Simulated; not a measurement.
# Bi4Fe4O12, PBE +U: a self-consistent calculation at fixed positions

Program: an electronic-structure code (development build), plane waves with its own PAW datasets. The cell is disordered. It was generated, and needn't be a real material.

## Input

Lengths are in Å, energies in eV and positions fractional. Keys for the starting density, mixing and convergence are left out.

```yaml
crystal:
  lattice:
    - [7.18503, 0.128929, 0.075675]
    - [-0.851427, 6.858063, 0.014765]
    - [0.922667, -0.630106, 5.744744]
  atoms:
    - { symbol: Bi, position: [0.74524, 0.101732, 0.8868] }
    - { symbol: Bi, position: [0.500953, 0.573907, 0.391317] }
    - { symbol: Bi, position: [0.12611, 0.328774, 0.394554] }
    - { symbol: Bi, position: [0.105666, 0.812704, 0.277091] }
    - { symbol: Fe, position: [0.284271, 0.809392, 0.782831] }
    - { symbol: Fe, position: [0.408895, 0.248236, 0.677186] }
    - { symbol: Fe, position: [0.663301, 0.656641, 0.832708] }
    - { symbol: Fe, position: [0.490151, 0.978994, 0.281936] }
    - { symbol: O, position: [0.784792, 0.744701, 0.187939] }
    - { symbol: O, position: [0.532849, 0.371567, 0.014991] }
    - { symbol: O, position: [0.346438, 0.544542, 0.978773] }
    - { symbol: O, position: [0.316216, 0.107262, 0.031843] }
    - { symbol: O, position: [0.986696, 0.700788, 0.666202] }
    - { symbol: O, position: [0.600013, 0.886662, 0.598338] }
    - { symbol: O, position: [0.779833, 0.470149, 0.081674] }
    - { symbol: O, position: [0.934987, 0.409953, 0.7862] }
    - { symbol: O, position: [0.752674, 0.317669, 0.581243] }
    - { symbol: O, position: [0.083713, 0.136057, 0.734352] }
    - { symbol: O, position: [0.8637, 0.55208, 0.424244] }
    - { symbol: O, position: [0.820306, 0.270847, 0.25636] }
kpoints:
  mp_grid: { grid: [3, 3, 3], shift: [0.0, 0.0, 0.0] }
magnetization:
  spin_polarized: false
scf:
  occupations: { method: tetrahedron }
  lower_state_search: "off"
hamiltonian:
  pseudopotentials: { kind: paw }
  xc: pbe
  hubbard:
    projectors: all-electron-ortho-atomic
    sites: [{ species: Fe, l: d, u_eff: 6.83 }]
total_charge: 2
basis:
  ecutwfc: 420
```

## Result

- Free energy: -74278.4864 eV per cell, -3713.9243 eV per atom (its zero depends on the PAW datasets)
- Valence electrons: 194
- k-points at the start of the run: 14
- Spin: not polarised

Electrons near each atom are the smooth valence density's integral over a sphere (radii in Å: Bi 1.40, Fe 1.40, O 0.95). The spheres may overlap, only waves up to 11 Å⁻¹ are summed, and the values aren't ionic charges.

| Atom | Electrons |
|---|---|
| Bi 1 | 12.52 |
| Bi 2 | 12.63 |
| Bi 3 | 12.49 |
| Bi 4 | 12.50 |
| Fe 5 | 14.79 |
| Fe 6 | 14.87 |
| Fe 7 | 14.85 |
| Fe 8 | 14.90 |
| O 9 | 5.40 |
| O 10 | 5.40 |
| O 11 | 5.38 |
| O 12 | 5.39 |
| O 13 | 5.35 |
| O 14 | 5.49 |
| O 15 | 5.29 |
| O 16 | 5.30 |
| O 17 | 5.34 |
| O 18 | 5.37 |
| O 19 | 5.34 |
| O 20 | 5.37 |

Eigenvalues of the Hubbard occupation matrices (for one spin):

- Fe 5 3d: 0.09 0.11 0.98 0.99 0.99
- Fe 6 3d: 0.07 0.16 0.98 0.99 0.99
- Fe 7 3d: 0.09 0.11 0.98 0.99 1.00
- Fe 8 3d: 0.06 0.22 0.98 0.99 0.99

Long-wave Fourier components of the smooth valence density, as its integral over the cell times exp(-iG·r), in electrons:

| h k l | d, Å | Re | Im |
|---|---|---|---|
| 1 0 0 | 7.060 | -23.4 | 5.68 |
| 0 1 0 | 6.832 | -7.81 | 3.25 |
| 0 0 1 | 5.737 | -4.10 | 10.9 |
| 1 -1 0 | 5.137 | -8.15 | -13.2 |
| 1 0 1 | 4.834 | -6.97 | 4.27 |
| 1 1 0 | 4.710 | -6.34 | -17.9 |
| 0 1 -1 | 4.649 | 0.83 | 3.88 |
| 1 -1 1 | 4.261 | 2.07 | 2.23 |
| 0 1 1 | 4.175 | 9.10 | 3.14 |
| 1 0 -1 | 4.149 | -6.15 | 14.3 |
| 1 1 1 | 3.692 | 14.1 | 7.00 |
| 1 1 -1 | 3.591 | 13.3 | -5.59 |
| 2 0 0 | 3.530 | -3.32 | 2.33 |
| 1 -1 -1 | 3.503 | 0.60 | -10.1 |

This state isn't known to be the ground state.
